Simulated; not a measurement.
# Sr2Mg2F8, PBE: a self-consistent calculation at fixed positions

Program: an electronic-structure code (development build), plane waves with its own PAW datasets. The cell is strained, with displaced atoms. It was generated, and needn't be a real material.

## Input

Lengths are in Å, energies in eV and positions fractional. Keys for the starting density, mixing and convergence are left out.

```yaml
crystal:
  lattice:
    - [3.900627, -0.042375, -0.070878]
    - [2.028283, -7.298737, -0.036079]
    - [0.101502, -0.000498, -5.695222]
  atoms:
    - { symbol: Sr, position: [0.338948, 0.319561, 0.950996] }
    - { symbol: Sr, position: [0.667005, 0.671466, 0.466302] }
    - { symbol: Mg, position: [0.946066, 0.159011, 0.413319] }
    - { symbol: Mg, position: [0.091884, 0.838616, 0.917777] }
    - { symbol: F, position: [0.845569, 0.329429, 0.696231] }
    - { symbol: F, position: [0.179225, 0.672273, 0.194335] }
    - { symbol: F, position: [0.035629, 0.934941, 0.566653] }
    - { symbol: F, position: [0.958519, 0.06848, 0.05861] }
    - { symbol: F, position: [0.771526, 0.416566, 0.224748] }
    - { symbol: F, position: [0.216829, 0.593189, 0.731356] }
    - { symbol: F, position: [0.409007, 0.16633, 0.383889] }
    - { symbol: F, position: [0.555978, 0.842, 0.88067] }
kpoints:
  mp_grid: { grid: [5, 3, 3], shift: [0.0, 0.5, 0.5] }
magnetization:
  spin_polarized: false
scf:
  occupations: { method: fermi_dirac }
  lower_state_search: "off"
hamiltonian:
  pseudopotentials: { kind: paw }
  xc: pbe
basis:
  ecutwfc: 420
```

## Result

- Free energy: -17424.6353 eV per cell, -1452.0529 eV per atom (its zero depends on the PAW datasets)
- Energy extrapolated to zero smearing: -17424.6353 eV per cell
- Valence electrons: 96
- k-points at the start of the run: 23
- Spin: not polarised

Electrons near each atom are the smooth valence density's integral over a sphere (radii in Å: Sr 1.40, Mg 1.40, F 0.96). The spheres may overlap, only waves up to 11 Å⁻¹ are summed, and the values aren't ionic charges.

| Atom | Electrons |
|---|---|
| Sr 1 | 8.04 |
| Sr 2 | 8.05 |
| Mg 3 | 10.05 |
| Mg 4 | 10.16 |
| F 5 | 6.75 |
| F 6 | 6.74 |
| F 7 | 6.77 |
| F 8 | 6.77 |
| F 9 | 6.74 |
| F 10 | 6.76 |
| F 11 | 6.77 |
| F 12 | 6.77 |

Long-wave Fourier components of the smooth valence density, as its integral over the cell times exp(-iG·r), in electrons:

| h k l | d, Å | Re | Im |
|---|---|---|---|
| 0 1 0 | 7.276 | 3.74 | -0.05 |
| 0 0 1 | 5.692 | 0.33 | 0.96 |
| 0 1 -1 | 4.484 | 9.67 | 6.21 |
| 0 1 1 | 4.482 | -9.02 | 6.85 |
| 1 1 0 | 3.786 | 19.5 | -2.85 |
| 1 0 0 | 3.745 | 16.9 | -2.94 |
| 0 2 0 | 3.638 | -12.0 | -0.62 |
| 1 1 1 | 3.204 | -2.25 | 9.89 |
| 1 0 1 | 3.180 | 3.66 | -9.11 |
| 1 1 -1 | 3.103 | 5.72 | 10.1 |
| 1 0 -1 | 3.080 | -5.94 | -9.11 |
| 1 2 0 | 3.071 | -1.12 | 1.54 |
| 0 2 -1 | 3.066 | 17.3 | 16.8 |
| 0 2 1 | 3.065 | -17.5 | 16.1 |

This state isn't known to be the ground state.
